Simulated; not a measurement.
# Pd4P4Se4, r2SCAN: a self-consistent calculation at fixed positions

Program: an electronic-structure code (development build), plane waves with its own PAW datasets. The cell is a known structure type with other elements put in, at an estimated volume. It was generated, and needn't be a real material.

## Input

Lengths are in Å, energies in eV and positions fractional. Keys for the starting density, mixing and convergence are left out.

```yaml
crystal:
  lattice:
    - [5.944724, 0.0, 0.0]
    - [0.0, 5.944724, 0.0]
    - [0.0, 0.0, 5.944724]
  atoms:
    - { symbol: Pd, position: [0.9939, 0.9939, 0.9939] }
    - { symbol: Pd, position: [0.5061, 0.0061, 0.4939] }
    - { symbol: Pd, position: [0.4939, 0.5061, 0.0061] }
    - { symbol: Pd, position: [0.0061, 0.4939, 0.5061] }
    - { symbol: P, position: [0.61403, 0.61403, 0.61403] }
    - { symbol: P, position: [0.88597, 0.38597, 0.11403] }
    - { symbol: P, position: [0.11403, 0.88597, 0.38597] }
    - { symbol: P, position: [0.38597, 0.11403, 0.88597] }
    - { symbol: Se, position: [0.3838, 0.3838, 0.3838] }
    - { symbol: Se, position: [0.1162, 0.6162, 0.8838] }
    - { symbol: Se, position: [0.8838, 0.1162, 0.6162] }
    - { symbol: Se, position: [0.6162, 0.8838, 0.1162] }
kpoints:
  mp_grid: { grid: [3, 3, 3], shift: [0.0, 0.0, 0.0] }
magnetization:
  spin_polarized: false
scf:
  occupations: { method: cold, width: 0.0324 }
  lower_state_search: "off"
hamiltonian:
  pseudopotentials: { kind: paw }
  xc: r2scan
basis:
  ecutwfc: 500
```

## Result

- Free energy: -52895.1267 eV per cell, -4407.9272 eV per atom (its zero depends on the PAW datasets)
- Energy extrapolated to zero smearing: -52895.1260 eV per cell
- Valence electrons: 156
- k-points at the start of the run: 4
- Spin: not polarised

Electrons near each atom are the smooth valence density's integral over a sphere (radii in Å: Pd 1.40, P 1.39, Se 1.40). The spheres may overlap, only waves up to 11 Å⁻¹ are summed, and the values aren't ionic charges.

| Atom | Electrons |
|---|---|
| Pd 1 | 17.57 |
| Pd 2 | 17.57 |
| Pd 3 | 17.57 |
| Pd 4 | 17.57 |
| P 5 | 4.40 |
| P 6 | 4.40 |
| P 7 | 4.40 |
| P 8 | 4.40 |
| Se 9 | 15.27 |
| Se 10 | 15.27 |
| Se 11 | 15.27 |
| Se 12 | 15.27 |

Long-wave Fourier components of the smooth valence density, as the integral over the cell of the density times exp(-iG·r), in electrons:

| h k l | d, Å | Re | Im |
|---|---|---|---|
| 0 1 1 | 4.204 | 0.00 | 21.9 |
| 0 1 -1 | 4.204 | 0.00 | 21.9 |
| 1 0 1 | 4.204 | 0.00 | 21.9 |
| 1 0 -1 | 4.204 | 0.00 | -21.9 |
| 1 1 0 | 4.204 | 0.00 | 21.9 |
| 1 -1 0 | 4.204 | 0.00 | 21.9 |
| 1 1 1 | 3.432 | 27.9 | 11.4 |
| 1 1 -1 | 3.432 | 27.9 | -11.4 |
| 1 -1 1 | 3.432 | 27.9 | -11.4 |
| 1 -1 -1 | 3.432 | 27.9 | 11.4 |
| 0 0 2 | 2.972 | 51.7 | 0.00 |
| 0 2 0 | 2.972 | 51.7 | 0.00 |
| 2 0 0 | 2.972 | 51.7 | 0.00 |
| 0 1 2 | 2.659 | 0.00 | -22.7 |

This state isn't known to be the ground state.
